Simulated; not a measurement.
# B6Ni3La2, a composed functional: a self-consistent calculation at fixed positions

Program: an electronic-structure code (development build), plane waves with its own PAW datasets. The cell is a known structure type with other elements put in, at an estimated volume. It was generated, and needn't be a real material.

## Input

Lengths are in Å, energies in eV and positions fractional. Keys for the starting density, mixing and convergence are left out.

```yaml
crystal:
  lattice:
    - [3.92659, 4.438642, 0.0]
    - [3.92659, -4.438642, 0.0]
    - [0.0, 0.0, -3.539592]
  atoms:
    - { symbol: B, position: [0.391, 0.077, 0.5] }
    - { symbol: B, position: [0.609, 0.923, 0.5] }
    - { symbol: B, position: [0.077, 0.391, 0.5] }
    - { symbol: B, position: [0.923, 0.609, 0.5] }
    - { symbol: Ni, position: [0.0, 0.0, 0.5] }
    - { symbol: B, position: [0.376, 0.376, 0.5] }
    - { symbol: B, position: [0.624, 0.624, 0.5] }
    - { symbol: Ni, position: [0.223, 0.223, 0.0] }
    - { symbol: Ni, position: [0.777, 0.777, 0.0] }
    - { symbol: La, position: [0.2768, 0.7232, 0.0] }
    - { symbol: La, position: [0.7232, 0.2768, 0.0] }
kpoints:
  mp_grid: { grid: [3, 3, 5], shift: [0.5, 0.5, 0.0] }
magnetization:
  spin_polarized: false
scf:
  occupations: { method: fermi_dirac }
  lower_state_search: "off"
hamiltonian:
  pseudopotentials: { kind: paw }
  xc: { exchange: { rpw86: 0.45, slater: 0.55 }, correlation: lyp }
basis:
  ecutwfc: 420
```

## Result

- Free energy: -30586.8087 eV per cell, -2780.6190 eV per atom (its zero depends on the PAW datasets)
- Energy extrapolated to zero smearing: -30586.7079 eV per cell
- Valence electrons: 94
- k-points at the start of the run: 12
- Spin: not polarised

Electrons near each atom are the smooth valence density's integral over a sphere (radii in Å: B 1.15, Ni 1.38, La 1.40). The spheres may overlap, only waves up to 11 Å⁻¹ are summed, and the values aren't ionic charges.

| Atom | Electrons |
|---|---|
| B 1 | 3.18 |
| B 2 | 3.18 |
| B 3 | 3.18 |
| B 4 | 3.18 |
| Ni 5 | 17.88 |
| B 6 | 3.18 |
| B 7 | 3.18 |
| Ni 8 | 18.13 |
| Ni 9 | 18.13 |
| La 10 | 8.43 |
| La 11 | 8.43 |

Long-wave Fourier components of the smooth valence density, as its integral over the cell times exp(-iG·r), in electrons:

| h k l | d, Å | Re | Im |
|---|---|---|---|
| 0 1 0 | 5.882 | 16.5 | 0.00 |
| 1 0 0 | 5.882 | 16.5 | 0.00 |
| 1 -1 0 | 4.439 | 35.2 | 0.00 |
| 1 1 0 | 3.927 | -9.16 | 0.00 |
| 0 0 1 | 3.540 | 14.5 | 0.00 |
| 0 1 1 | 3.033 | -8.67 | 0.00 |
| 0 1 -1 | 3.033 | -8.67 | 0.00 |
| 1 0 1 | 3.033 | -8.67 | 0.00 |
| 1 0 -1 | 3.033 | -8.67 | 0.00 |
| 0 2 0 | 2.941 | -17.0 | 0.00 |
| 2 0 0 | 2.941 | -17.0 | 0.00 |
| 1 -2 0 | 2.769 | 18.6 | 0.00 |
| 2 -1 0 | 2.769 | 18.6 | 0.00 |
| 1 -1 1 | 2.767 | 6.01 | 0.00 |

This state isn't known to be the ground state.
